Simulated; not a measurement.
# C6N2Br2, PBE: a self-consistent calculation at fixed positions

Program: an electronic-structure code (development build), plane waves with its own PAW datasets. The cell is disordered. It was generated, and needn't be a real material.

## Input

Lengths are in Å, energies in eV and positions fractional. Keys for the starting density, mixing and convergence are left out.

```yaml
crystal:
  lattice:
    - [5.599058, 0.98064, 0.517128]
    - [0.412337, 5.392056, -0.644431]
    - [0.020628, 0.093333, 6.624561]
  atoms:
    - { symbol: C, position: [0.631921, 0.865753, 0.385462] }
    - { symbol: C, position: [0.026134, 0.424361, 0.577736] }
    - { symbol: C, position: [0.518772, 0.585086, 0.091331] }
    - { symbol: C, position: [0.397495, 0.0936, 0.732132] }
    - { symbol: C, position: [0.253308, 0.671234, 0.806392] }
    - { symbol: C, position: [0.483811, 0.454022, 0.454918] }
    - { symbol: "N", position: [0.528707, 0.119692, 0.092999] }
    - { symbol: "N", position: [0.793842, 0.76542, 0.855292] }
    - { symbol: Br, position: [0.032522, 0.397406, 0.115659] }
    - { symbol: Br, position: [0.122058, 0.906904, 0.379392] }
kpoints:
  mp_grid: { grid: [3, 4, 3], shift: [0.5, 0.5, 0.0] }
magnetization:
  spin_polarized: false
scf:
  occupations: { method: fermi_dirac }
  lower_state_search: "off"
hamiltonian:
  pseudopotentials: { kind: paw }
  xc: pbe
basis:
  ecutwfc: 420
```

## Result

- Free energy: -7793.5251 eV per cell, -779.3525 eV per atom (its zero depends on the PAW datasets)
- Energy extrapolated to zero smearing: -7793.3741 eV per cell
- Valence electrons: 48
- k-points at the start of the run: 18
- Spin: not polarised

Electrons near each atom are the smooth valence density's integral over a sphere (radii in Å: C 1.06, N 1.02, Br 1.40). The spheres may overlap, only waves up to 11 Å⁻¹ are summed, and the values aren't ionic charges.

| Atom | Electrons |
|---|---|
| C 1 | 2.83 |
| C 2 | 2.82 |
| C 3 | 2.83 |
| C 4 | 2.81 |
| C 5 | 2.84 |
| C 6 | 2.83 |
| N 7 | 4.06 |
| N 8 | 4.06 |
| Br 9 | 5.74 |
| Br 10 | 5.76 |

Long-wave Fourier components of the smooth valence density, as its integral over the cell times exp(-iG·r), in electrons:

| h k l | d, Å | Re | Im |
|---|---|---|---|
| 0 0 1 | 6.538 | 1.52 | -3.48 |
| 1 0 0 | 5.507 | -2.21 | -3.00 |
| 0 1 0 | 5.250 | -1.58 | 3.77 |
| 1 0 1 | 4.497 | -1.39 | 3.67 |
| 0 1 -1 | 4.383 | 0.96 | -0.29 |
| 1 1 0 | 4.375 | -6.76 | 1.56 |
| 1 0 -1 | 3.975 | -2.73 | 2.32 |
| 0 1 1 | 3.855 | -4.48 | -1.54 |
| 1 1 -1 | 3.653 | -2.45 | 4.82 |
| 1 1 1 | 3.619 | -6.58 | -1.83 |
| 1 -1 0 | 3.404 | -0.96 | -0.08 |
| 0 0 2 | 3.269 | 1.52 | 0.65 |
| 1 -1 1 | 3.242 | -0.78 | 0.90 |
| 1 0 2 | 2.978 | -2.42 | 2.99 |

This state isn't known to be the ground state.
